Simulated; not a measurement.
# O2S6Na6P2, PBEsol: a self-consistent calculation at fixed positions

Program: an electronic-structure code (development build), plane waves with its own PAW datasets. The cell is a slab in vacuum. It was generated, and needn't be a real material.

## Input

Lengths are in Å, energies in eV and positions fractional. Keys for the starting density, mixing and convergence are left out.

```yaml
crystal:
  lattice:
    - [7.657259, 0.0, 0.0]
    - [1.444106, -9.5224, 0.0]
    - [0.0, 0.0, 15.123272]
  atoms:
    - { symbol: O, position: [0.777127, 0.031158, 0.167853] }
    - { symbol: O, position: [0.164389, 0.45265, 0.210322] }
    - { symbol: S, position: [0.60535, 0.653444, 0.028278] }
    - { symbol: S, position: [0.344368, 0.691984, 0.252293] }
    - { symbol: Na, position: [0.262292, 0.233551, 0.250312] }
    - { symbol: Na, position: [0.662627, 0.149, 0.048485] }
    - { symbol: Na, position: [0.880328, 0.475402, 0.131468] }
    - { symbol: Na, position: [0.043397, 0.862263, 0.172571] }
    - { symbol: S, position: [0.671603, 0.302017, 0.215537] }
    - { symbol: S, position: [0.31188, 0.062326, 0.089284] }
    - { symbol: S, position: [0.046282, 0.682483, 0.012524] }
    - { symbol: S, position: [0.898986, 0.677203, 0.288913] }
    - { symbol: P, position: [0.762849, 0.112125, 0.24825] }
    - { symbol: P, position: [0.163634, 0.545153, 0.295559] }
    - { symbol: Na, position: [0.346115, 0.483014, 0.09405] }
    - { symbol: Na, position: [0.601621, 0.860788, 0.17732] }
kpoints:
  mp_grid: { grid: [3, 2, 1], shift: [0.5, 0.0, 0.0] }
magnetization:
  spin_polarized: false
scf:
  occupations: { method: fermi_dirac }
  lower_state_search: "off"
hamiltonian:
  pseudopotentials: { kind: paw }
  xc: pbesol
basis:
  ecutwfc: 420
```

## Result

- Free energy: -16768.5349 eV per cell, -1048.0334 eV per atom (its zero depends on the PAW datasets)
- Energy extrapolated to zero smearing: -16768.2732 eV per cell
- Valence electrons: 112
- k-points at the start of the run: 4
- Spin: not polarised

Electrons near each atom are the smooth valence density's integral over a sphere (radii in Å: O 0.95, S 1.32, Na 1.40, P 1.39). The spheres may overlap, only waves up to 11 Å⁻¹ are summed, and the values aren't ionic charges.

| Atom | Electrons |
|---|---|
| O 1 | 5.95 |
| O 2 | 5.81 |
| S 3 | 4.90 |
| S 4 | 5.19 |
| Na 5 | 8.24 |
| Na 6 | 8.22 |
| Na 7 | 8.22 |
| Na 8 | 8.24 |
| S 9 | 5.54 |
| S 10 | 5.02 |
| S 11 | 4.88 |
| S 12 | 5.20 |
| P 13 | 6.55 |
| P 14 | 5.64 |
| Na 15 | 8.23 |
| Na 16 | 8.24 |

Long-wave Fourier components of the smooth valence density, as the integral over the cell of the density times exp(-iG·r), in electrons:

| h k l | d, Å | Re | Im |
|---|---|---|---|
| 0 0 1 | 15.123 | 49.1 | -80.5 |
| 0 1 0 | 9.522 | -7.44 | 4.11 |
| 0 1 1 | 8.058 | -0.56 | 5.74 |
| 0 1 -1 | 8.058 | -1.27 | -2.15 |
| 1 0 0 | 7.571 | 1.84 | 1.72 |
| 0 0 2 | 7.562 | -26.7 | -47.0 |
| 1 0 1 | 6.770 | -6.11 | 1.74 |
| 1 0 -1 | 6.770 | -3.34 | 10.3 |
| 1 1 0 | 6.413 | -7.06 | 24.5 |
| 0 1 2 | 5.922 | -2.82 | -1.35 |
| 0 1 -2 | 5.922 | 1.47 | 5.51 |
| 1 1 1 | 5.904 | 17.9 | 15.8 |
| 1 1 -1 | 5.904 | -17.0 | 1.98 |
| 1 -1 0 | 5.535 | -8.44 | 6.22 |

This state isn't known to be the ground state.
